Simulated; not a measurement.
# Br2OK4, PBE: a self-consistent calculation at fixed positions

Program: an electronic-structure code (development build), plane waves with its own PAW datasets. The cell is a known structure type with other elements put in, then strained and with its atoms displaced. It was generated, and needn't be a real material.

## Input

Lengths are in Å, energies in eV and positions fractional. Keys for the starting density, mixing and convergence are left out.

```yaml
crystal:
  lattice:
    - [1.2e-05, 5.331119, 0.000455]
    - [5.331051, 1.2e-05, 0.000781]
    - [2.664294, 2.664845, -8.445553]
  atoms:
    - { symbol: Br, position: [0.354085, 0.346746, 0.280525] }
    - { symbol: Br, position: [0.640722, 0.649438, 0.714297] }
    - { symbol: O, position: [0.000736, 0.02855, 0.994442] }
    - { symbol: K, position: [0.144782, 0.15506, 0.689736] }
    - { symbol: K, position: [0.839832, 0.855084, 0.297845] }
    - { symbol: K, position: [0.504288, 0.986509, 0.00136] }
    - { symbol: K, position: [0.005139, 0.498779, 0.998722] }
kpoints:
  mp_grid: { grid: [4, 4, 2], shift: [0.0, 0.0, 0.5] }
magnetization:
  spin_polarized: false
scf:
  occupations: { method: cold, width: 0.0727 }
  lower_state_search: "off"
hamiltonian:
  pseudopotentials: { kind: paw }
  xc: pbe
basis:
  ecutwfc: 420
```

## Result

- Free energy: -12292.6372 eV per cell, -1756.0910 eV per atom (its zero depends on the PAW datasets)
- Energy extrapolated to zero smearing: -12292.6372 eV per cell
- Valence electrons: 56
- k-points at the start of the run: 16
- Spin: not polarised

Electrons near each atom are the smooth valence density's integral over a sphere (radii in Å: Br 1.40, O 0.95, K 1.40). The spheres may overlap, only waves up to 11 Å⁻¹ are summed, and the values aren't ionic charges.

| Atom | Electrons |
|---|---|
| Br 1 | 6.07 |
| Br 2 | 6.06 |
| O 3 | 5.55 |
| K 4 | 7.84 |
| K 5 | 7.84 |
| K 6 | 7.87 |
| K 7 | 7.88 |

Long-wave Fourier components of the smooth valence density, as its integral over the cell times exp(-iG·r), in electrons:

| h k l | d, Å | Re | Im |
|---|---|---|---|
| 0 0 1 | 8.446 | 14.4 | -0.02 |
| 0 1 0 | 5.084 | 7.85 | -0.84 |
| 1 0 0 | 5.084 | 7.35 | 0.21 |
| 1 0 1 | 5.084 | 7.21 | 0.74 |
| 0 1 1 | 5.083 | 6.56 | -0.57 |
| 0 0 2 | 4.223 | 0.18 | -0.67 |
| 0 1 -1 | 3.872 | 1.39 | 0.23 |
| 1 0 -1 | 3.872 | 1.28 | -0.47 |
| 1 0 2 | 3.871 | 1.30 | -0.60 |
| 0 1 2 | 3.871 | 0.91 | -0.53 |
| 1 1 1 | 3.770 | 13.5 | 0.05 |
| 1 -1 0 | 3.770 | 13.5 | 2.83 |
| 1 1 0 | 3.443 | -12.0 | -1.23 |
| 1 -1 1 | 3.442 | -11.8 | 1.43 |

This state isn't known to be the ground state.
